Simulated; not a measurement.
# Co4Cl4O4, r2SCAN: a self-consistent calculation at fixed positions

Program: an electronic-structure code (development build), plane waves with its own PAW datasets. The cell is a known structure type with other elements put in, at an estimated volume. It was generated, and needn't be a real material.

## Input

Lengths are in Å, energies in eV and positions fractional. Keys for the starting density, mixing and convergence are left out.

```yaml
crystal:
  lattice:
    - [3.6757166, 0.0, 7.78786293]
    - [0.0, 3.27807902, 0.0]
    - [3.6757166, 0.0, -7.78786293]
  atoms:
    - { symbol: Co, position: [0.061, 0.5, 0.939], spin: 3.0 }
    - { symbol: Co, position: [0.561, 0.5, 0.439], spin: -3.0 }
    - { symbol: Co, position: [0.189, 0.0, 0.311], spin: 3.0 }
    - { symbol: Co, position: [0.689, 0.0, 0.811], spin: -3.0 }
    - { symbol: Cl, position: [0.16, 0.0, 0.84] }
    - { symbol: Cl, position: [0.66, 0.0, 0.34] }
    - { symbol: Cl, position: [0.09, 0.5, 0.41] }
    - { symbol: Cl, position: [0.59, 0.5, 0.91] }
    - { symbol: O, position: [0.4675, 0.0, 0.5325] }
    - { symbol: O, position: [0.9675, 0.0, 0.0325] }
    - { symbol: O, position: [0.2825, 0.5, 0.2175] }
    - { symbol: O, position: [0.7825, 0.5, 0.7175] }
kpoints:
  mp_grid: { grid: [3, 6, 3], shift: [0.0, 0.5, 0.0] }
magnetization:
  spin_polarized: true
scf:
  occupations: { method: fermi_dirac }
hamiltonian:
  pseudopotentials: { kind: paw }
  xc: r2scan
basis:
  ecutwfc: 500
```

## Result

- Free energy: -27136.3710 eV per cell, -2261.3643 eV per atom (its zero depends on the PAW datasets)
- Energy extrapolated to zero smearing: -27136.3570 eV per cell
- Valence electrons: 120
- k-points at the start of the run: 15
- Spin: collinear
- Total spin moment of the cell: about 0.0 μB

Electrons near each atom are the smooth valence density's integral over a sphere (radii in Å: Co 1.39, Cl 1.28, O 0.95). The spheres may overlap, only waves up to 11 Å⁻¹ are summed, and the values aren't ionic charges. The spin moments are the program's own, from other spheres that don't overlap.

| Atom | Electrons | Spin moment, μB |
|---|---|---|
| Co 1 | 16.91 | 2.67 |
| Co 2 | 16.91 | -2.67 |
| Co 3 | 16.91 | 2.67 |
| Co 4 | 16.91 | -2.67 |
| Cl 5 | 6.28 | 0.20 |
| Cl 6 | 6.28 | -0.20 |
| Cl 7 | 6.28 | 0.20 |
| Cl 8 | 6.28 | -0.20 |
| O 9 | 5.71 | -0.08 |
| O 10 | 5.71 | 0.08 |
| O 11 | 5.71 | 0.08 |
| O 12 | 5.71 | -0.08 |

Long-wave Fourier components of the smooth valence density, as its integral over the cell times exp(-iG·r), in electrons:

| h k l | d, Å | Re | Im |
|---|---|---|---|
| 1 0 -1 | 7.788 | 56.3 | 0.00 |
| 2 0 -2 | 3.894 | 3.91 | 0.00 |
| 1 0 1 | 3.676 | 0.00 | 0.02 |
| 2 0 0 | 3.324 | 0.00 | -42.7 |
| 0 0 2 | 3.324 | 0.00 | 42.7 |
| 1 1 -1 | 3.021 | 0.00 | 28.5 |
| 1 -1 -1 | 3.021 | 0.00 | 28.5 |
| 3 0 -1 | 2.673 | 0.00 | -25.7 |
| 1 0 -3 | 2.673 | 0.00 | -25.7 |
| 3 0 -3 | 2.596 | -14.4 | 0.00 |
| 2 1 -2 | 2.508 | 0.00 | 63.8 |
| 2 -1 -2 | 2.508 | 0.00 | 63.8 |
| 1 1 1 | 2.446 | -19.1 | 0.00 |
| 1 -1 1 | 2.446 | -19.1 | 0.00 |

This state isn't known to be the ground state.
